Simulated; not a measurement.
# C2LiCr, PBE: a self-consistent calculation at fixed positions

Program: an electronic-structure code (development build), plane waves with its own PAW datasets. The cell is a known structure type with other elements put in, then strained and with its atoms displaced. It was generated, and needn't be a real material.

## Input

Lengths are in Å, energies in eV and positions fractional. Keys for the starting density, mixing and convergence are left out.

```yaml
crystal:
  lattice:
    - [2.852663, -0.007549, 0.012995]
    - [-1.432869, 2.462982, -0.005943]
    - [0.025906, -1.638408, 4.701455]
  atoms:
    - { symbol: C, position: [0.275074, 0.466363, 0.739971] }
    - { symbol: C, position: [0.737411, 0.532395, 0.265344] }
    - { symbol: Li, position: [0.990204, 0.067917, 0.032733] }
    - { symbol: Cr, position: [0.483224, 0.029691, 0.502816] }
kpoints:
  mp_grid: { grid: [7, 8, 4], shift: [0.5, 0.5, 0.0] }
magnetization:
  spin_polarized: false
scf:
  occupations: { method: fermi_dirac }
  lower_state_search: "off"
hamiltonian:
  pseudopotentials: { kind: paw }
  xc: pbe
basis:
  ecutwfc: 420
```

## Result

- Free energy: -4080.9274 eV per cell, -1020.2318 eV per atom (its zero depends on the PAW datasets)
- Energy extrapolated to zero smearing: -4080.9030 eV per cell
- Valence electrons: 25
- k-points at the start of the run: 112
- Spin: not polarised

Electrons near each atom are the smooth valence density's integral over a sphere (radii in Å: C 1.06, Li 1.40, Cr 1.40). The spheres may overlap, only waves up to 11 Å⁻¹ are summed, and the values aren't ionic charges.

| Atom | Electrons |
|---|---|
| C 1 | 3.81 |
| C 2 | 3.82 |
| Li 3 | 4.15 |
| Cr 4 | 14.77 |

Long-wave Fourier components of the smooth valence density, as its integral over the cell times exp(-iG·r), in electrons:

| h k l | d, Å | Re | Im |
|---|---|---|---|
| 0 0 1 | 4.702 | -9.77 | -0.29 |
| 1 -1 0 | 2.433 | -4.97 | -1.61 |
| 1 0 0 | 2.429 | -6.65 | -0.73 |
| 0 1 -1 | 2.422 | -6.63 | 0.97 |
| 0 0 2 | 2.351 | 5.87 | -0.84 |
| 1 -1 1 | 2.340 | 5.81 | 2.78 |
| 0 1 0 | 2.322 | 5.81 | -2.15 |
| 1 0 -1 | 2.318 | 5.96 | 1.47 |
| 1 0 1 | 2.026 | 10.6 | 0.22 |
| 1 -1 -1 | 2.018 | 9.59 | 2.89 |
| 0 1 -2 | 2.017 | 10.4 | -0.91 |
| 1 -1 2 | 1.867 | -4.74 | -1.44 |
| 0 1 1 | 1.854 | -4.12 | 0.40 |
| 1 0 -2 | 1.847 | -4.06 | -0.22 |

This state isn't known to be the ground state.
